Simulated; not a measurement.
# Pt3Mg3Nd3, PBE: a self-consistent calculation at fixed positions

Program: an electronic-structure code (development build), plane waves with its own PAW datasets. The cell is strained, with displaced atoms. It was generated, and needn't be a real material.

## Input

Lengths are in Å, energies in eV and positions fractional. Keys for the starting density, mixing and convergence are left out.

```yaml
crystal:
  lattice:
    - [7.485989, -0.000359, 0.001828]
    - [-3.743306, 6.482871, -0.001734]
    - [0.001005, -0.00052, 4.116949]
  atoms:
    - { symbol: Pt, position: [0.341471, 0.671094, 0.518611] }
    - { symbol: Pt, position: [0.677449, 0.297874, 0.502064] }
    - { symbol: Mg, position: [0.246372, 0.008446, 0.446248] }
    - { symbol: Mg, position: [0.73048, 0.740916, 0.511455] }
    - { symbol: Mg, position: [0.027906, 0.279032, 0.481348] }
    - { symbol: Pt, position: [0.007776, 0.015104, 0.969042] }
    - { symbol: Nd, position: [0.585173, 0.990814, 0.020219] }
    - { symbol: Nd, position: [0.42342, 0.415898, 0.993935] }
    - { symbol: Nd, position: [0.998028, 0.597607, 0.027768] }
kpoints:
  mp_grid: { grid: [3, 3, 5], shift: [0.0, 0.0, 0.0] }
magnetization:
  spin_polarized: false
scf:
  occupations: { method: fermi_dirac }
  lower_state_search: "off"
hamiltonian:
  pseudopotentials: { kind: paw }
  xc: pbe
basis:
  ecutwfc: 420
```

## Result

- Free energy: -65336.1002 eV per cell, -7259.5667 eV per atom (its zero depends on the PAW datasets)
- Energy extrapolated to zero smearing: -65335.1959 eV per cell
- Valence electrons: 126
- k-points at the start of the run: 23
- Spin: not polarised

Electrons near each atom are the smooth valence density's integral over a sphere (radii in Å: Pt 1.40, Mg 1.40, Nd 1.40). The spheres may overlap, only waves up to 11 Å⁻¹ are summed, and the values aren't ionic charges.

| Atom | Electrons |
|---|---|
| Pt 1 | 17.04 |
| Pt 2 | 17.01 |
| Mg 3 | 9.10 |
| Mg 4 | 9.08 |
| Mg 5 | 9.14 |
| Pt 6 | 16.98 |
| Nd 7 | 11.61 |
| Nd 8 | 11.57 |
| Nd 9 | 11.55 |

Long-wave Fourier components of the smooth valence density, as its integral over the cell times exp(-iG·r), in electrons:

| h k l | d, Å | Re | Im |
|---|---|---|---|
| 1 -1 0 | 6.483 | -1.08 | 3.60 |
| 1 0 0 | 6.483 | -0.36 | -0.81 |
| 0 1 0 | 6.483 | 2.62 | -1.60 |
| 0 0 1 | 4.117 | -10.7 | -0.97 |
| 2 -1 0 | 3.743 | 19.4 | -6.93 |
| 1 -2 0 | 3.743 | 19.6 | -4.15 |
| 1 1 0 | 3.743 | 18.1 | -1.87 |
| 1 -1 1 | 3.476 | 10.9 | 0.99 |
| 1 0 1 | 3.476 | 10.3 | -0.21 |
| 0 1 -1 | 3.476 | 12.4 | 1.90 |
| 0 1 1 | 3.475 | 9.49 | 0.17 |
| 1 0 -1 | 3.475 | 13.1 | 0.22 |
| 1 -1 -1 | 3.475 | 17.2 | -7.30 |
| 2 -2 0 | 3.242 | 10.8 | 2.12 |

This state isn't known to be the ground state.
